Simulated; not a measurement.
# Lu3Mg3Ce3, r2SCAN: a self-consistent calculation at fixed positions

Program: an electronic-structure code (development build), plane waves with its own PAW datasets. The cell is a known structure type with other elements put in, at an estimated volume. It was generated, and needn't be a real material.

## Input

Lengths are in Å, energies in eV and positions fractional. Keys for the starting density, mixing and convergence are left out.

```yaml
crystal:
  lattice:
    - [3.924908, 6.798137, 0.0]
    - [-3.924908, 6.798137, 0.0]
    - [0.0, 0.0, 4.743054]
  atoms:
    - { symbol: Lu, position: [0.0, 0.0, 0.0] }
    - { symbol: Lu, position: [0.3333, 0.3334, 0.5] }
    - { symbol: Lu, position: [0.6667, 0.6666, 0.5] }
    - { symbol: Mg, position: [0.7572, 0.2428, 0.5] }
    - { symbol: Mg, position: [0.2428, 0.0, 0.5] }
    - { symbol: Mg, position: [0.0, 0.7572, 0.5] }
    - { symbol: Ce, position: [0.4224, 0.5776, 0.0] }
    - { symbol: Ce, position: [0.5776, 0.0, 0.0] }
    - { symbol: Ce, position: [0.0, 0.4224, 0.0] }
kpoints:
  mp_grid: { grid: [3, 3, 4], shift: [0.0, 0.0, 0.5] }
magnetization:
  spin_polarized: false
scf:
  occupations: { method: fermi_dirac }
  lower_state_search: standard
hamiltonian:
  pseudopotentials: { kind: paw }
  xc: r2scan
basis:
  ecutwfc: 500
```

## Result

- Free energy: -69776.7338 eV per cell, -7752.9704 eV per atom (its zero depends on the PAW datasets)
- Energy extrapolated to zero smearing: -69776.3409 eV per cell
- Valence electrons: 141
- k-points at the start of the run: 8
- Spin: not polarised

Electrons near each atom are the smooth valence density's integral over a sphere (radii in Å: Lu 1.40, Mg 1.40, Ce 1.40). The spheres may overlap, only waves up to 11 Å⁻¹ are summed, and the values aren't ionic charges.

| Atom | Electrons |
|---|---|
| Lu 1 | 22.89 |
| Lu 2 | 22.93 |
| Lu 3 | 22.93 |
| Mg 4 | 9.01 |
| Mg 5 | 9.01 |
| Mg 6 | 9.01 |
| Ce 7 | 9.31 |
| Ce 8 | 9.31 |
| Ce 9 | 9.31 |

Long-wave Fourier components of the smooth valence density, as its integral over the cell times exp(-iG·r), in electrons:

| h k l | d, Å | Re | Im |
|---|---|---|---|
| 0 1 0 | 6.798 | 2.48 | 0.00 |
| 1 0 0 | 6.798 | 2.51 | 0.00 |
| 1 1 0 | 6.798 | 2.51 | 0.00 |
| 0 0 1 | 4.743 | -22.8 | 0.00 |
| 1 2 0 | 3.925 | 43.5 | -3.73 |
| 1 -1 0 | 3.925 | 43.5 | -3.73 |
| 2 1 0 | 3.925 | 43.5 | 3.73 |
| 0 1 1 | 3.890 | 25.3 | 0.00 |
| 0 1 -1 | 3.890 | 25.3 | 0.00 |
| 1 1 1 | 3.890 | 25.3 | 0.00 |
| 1 1 -1 | 3.890 | 25.3 | 0.00 |
| 1 0 1 | 3.890 | 25.3 | 0.00 |
| 1 0 -1 | 3.890 | 25.3 | 0.00 |
| 0 2 0 | 3.399 | 4.13 | 0.00 |

This state isn't known to be the ground state.
